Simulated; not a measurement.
# ZrTe4Ag2Rb2, RPBE with spin-orbit coupling: a self-consistent calculation at fixed positions

Program: an electronic-structure code (development build), plane waves with its own PAW datasets. The cell is a known structure type with other elements put in, at an estimated volume. It was generated, and needn't be a real material.

## Input

Lengths are in Å, energies in eV and positions fractional. Keys for the starting density, mixing and convergence are left out.

```yaml
crystal:
  lattice:
    - [6.481274, 0.0, 0.0]
    - [3.240637, -7.550864, 0.0]
    - [0.0, 0.0, -6.491233]
  atoms:
    - { symbol: Zr, position: [0.0, 0.0, 0.0] }
    - { symbol: Te, position: [0.13618, 0.21242, 0.24098] }
    - { symbol: Te, position: [0.86382, 0.78758, 0.24098] }
    - { symbol: Te, position: [0.3486, 0.78758, 0.75902] }
    - { symbol: Te, position: [0.6514, 0.21242, 0.75902] }
    - { symbol: Ag, position: [0.0, 0.0, 0.5] }
    - { symbol: Ag, position: [0.5, 0.0, 0.0] }
    - { symbol: Rb, position: [0.5, 0.5, 0.2603] }
    - { symbol: Rb, position: [0.0, 0.5, 0.7397] }
kpoints:
  mp_grid: { grid: [3, 3, 3], shift: [0.0, 0.5, 0.5] }
magnetization:
  noncollinear: true
  spin_orbit: true
scf:
  occupations: { method: fermi_dirac }
hamiltonian:
  pseudopotentials: { kind: paw_fr }
  xc: rpbe
basis:
  ecutwfc: 420
```

## Result

- Free energy: -53915.7624 eV per cell, -5990.6403 eV per atom (its zero depends on the PAW datasets)
- Energy extrapolated to zero smearing: -53915.7623 eV per cell
- Valence electrons: 132
- k-points at the start of the run: 27 (the crystal's symmetry wasn't imposed)
- Spin: spinor wavefunctions, with every site's spin moment under 0.01 μB

Electrons near each atom are the smooth valence density's integral over a sphere (radii in Å: Zr 1.40, Te 1.40, Ag 1.40, Rb 1.40). The spheres may overlap, only waves up to 11 Å⁻¹ are summed, and the values aren't ionic charges.

| Atom | Electrons |
|---|---|
| Zr 1 | 10.08 |
| Te 2 | 14.22 |
| Te 3 | 14.22 |
| Te 4 | 14.22 |
| Te 5 | 14.22 |
| Ag 6 | 18.08 |
| Ag 7 | 18.09 |
| Rb 8 | 7.45 |
| Rb 9 | 7.45 |

Long-wave Fourier components of the smooth valence density, as its integral over the cell times exp(-iG·r), in electrons:

| h k l | d, Å | Re | Im |
|---|---|---|---|
| 0 1 0 | 7.551 | 44.2 | 0.00 |
| 0 0 1 | 6.491 | 12.3 | 0.00 |
| 1 0 0 | 5.956 | 11.7 | 0.00 |
| 1 1 0 | 5.956 | 11.7 | 0.00 |
| 0 1 1 | 4.922 | 10.3 | 0.00 |
| 0 1 -1 | 4.922 | 10.3 | 0.00 |
| 1 0 1 | 4.388 | -22.5 | -18.4 |
| 1 0 -1 | 4.388 | -22.5 | 18.4 |
| 1 1 1 | 4.388 | -22.5 | 18.4 |
| 1 1 -1 | 4.388 | -22.5 | -18.4 |
| 1 2 0 | 3.976 | 6.61 | 0.00 |
| 1 -1 0 | 3.976 | 6.61 | 0.00 |
| 0 2 0 | 3.775 | 6.94 | 0.00 |
| 1 2 1 | 3.390 | -20.8 | 47.2 |

This state isn't known to be the ground state.
